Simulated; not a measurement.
# H4Y4C2, r2SCAN: a self-consistent calculation at fixed positions

Program: an electronic-structure code (development build), plane waves with its own PAW datasets. The cell is strained, with displaced atoms. It was generated, and needn't be a real material.

## Input

Lengths are in Å, energies in eV and positions fractional. Keys for the starting density, mixing and convergence are left out.

```yaml
crystal:
  lattice:
    - [5.44309, 3.033938, 0.068885]
    - [-1.794856, 3.000149, 0.027895]
    - [0.033624, 0.072256, 6.047818]
  atoms:
    - { symbol: H, position: [0.209329, 0.548726, 0.60051] }
    - { symbol: H, position: [0.683523, 0.978851, 0.622473] }
    - { symbol: H, position: [0.341692, 0.001474, 0.419926] }
    - { symbol: H, position: [0.871146, 0.47053, 0.389623] }
    - { symbol: "Y", position: [0.164366, 0.524029, 0.232409] }
    - { symbol: "Y", position: [0.656353, 0.970285, 0.222917] }
    - { symbol: "Y", position: [0.357378, 0.016528, 0.764381] }
    - { symbol: "Y", position: [0.828069, 0.510074, 0.762455] }
    - { symbol: C, position: [0.025909, 0.071929, 0.030699] }
    - { symbol: C, position: [0.464574, 0.476443, 0.011493] }
kpoints:
  mp_grid: { grid: [3, 5, 3], shift: [0.0, 0.0, 0.5] }
magnetization:
  spin_polarized: false
scf:
  occupations: { method: fermi_dirac }
  lower_state_search: "off"
hamiltonian:
  pseudopotentials: { kind: paw }
  xc: r2scan
basis:
  ecutwfc: 500
```

## Result

- Free energy: -16010.8680 eV per cell, -1601.0868 eV per atom (its zero depends on the PAW datasets)
- Energy extrapolated to zero smearing: -16010.8359 eV per cell
- Valence electrons: 56
- k-points at the start of the run: 23
- Spin: not polarised

Electrons near each atom are the smooth valence density's integral over a sphere (radii in Å: H 0.66, Y 1.40, C 1.06). The spheres may overlap, only waves up to 11 Å⁻¹ are summed, and the values aren't ionic charges.

| Atom | Electrons |
|---|---|
| H 1 | 0.70 |
| H 2 | 0.73 |
| H 3 | 0.71 |
| H 4 | 0.71 |
| Y 5 | 9.22 |
| Y 6 | 8.94 |
| Y 7 | 9.08 |
| Y 8 | 8.91 |
| C 9 | 3.70 |
| C 10 | 3.79 |

Long-wave Fourier components of the smooth valence density, as its integral over the cell times exp(-iG·r), in electrons:

| h k l | d, Å | Re | Im |
|---|---|---|---|
| 1 0 0 | 6.228 | -1.70 | -1.04 |
| 0 0 1 | 6.046 | 8.45 | -0.76 |
| 1 0 1 | 4.387 | -1.61 | -2.22 |
| 1 0 -1 | 4.291 | 0.73 | 0.95 |
| 0 1 0 | 3.494 | -0.30 | 0.30 |
| 2 0 0 | 3.114 | -5.81 | 0.94 |
| 1 -1 0 | 3.088 | -7.58 | 0.98 |
| 0 1 1 | 3.046 | 1.47 | -1.36 |
| 0 0 2 | 3.023 | -15.1 | -2.50 |
| 1 1 0 | 3.008 | -9.13 | 0.06 |
| 0 1 -1 | 3.004 | -1.39 | -1.48 |
| 2 0 1 | 2.794 | -11.4 | -1.54 |
| 1 -1 -1 | 2.754 | -10.3 | 1.20 |
| 1 -1 1 | 2.747 | 19.6 | 1.06 |

This state isn't known to be the ground state.
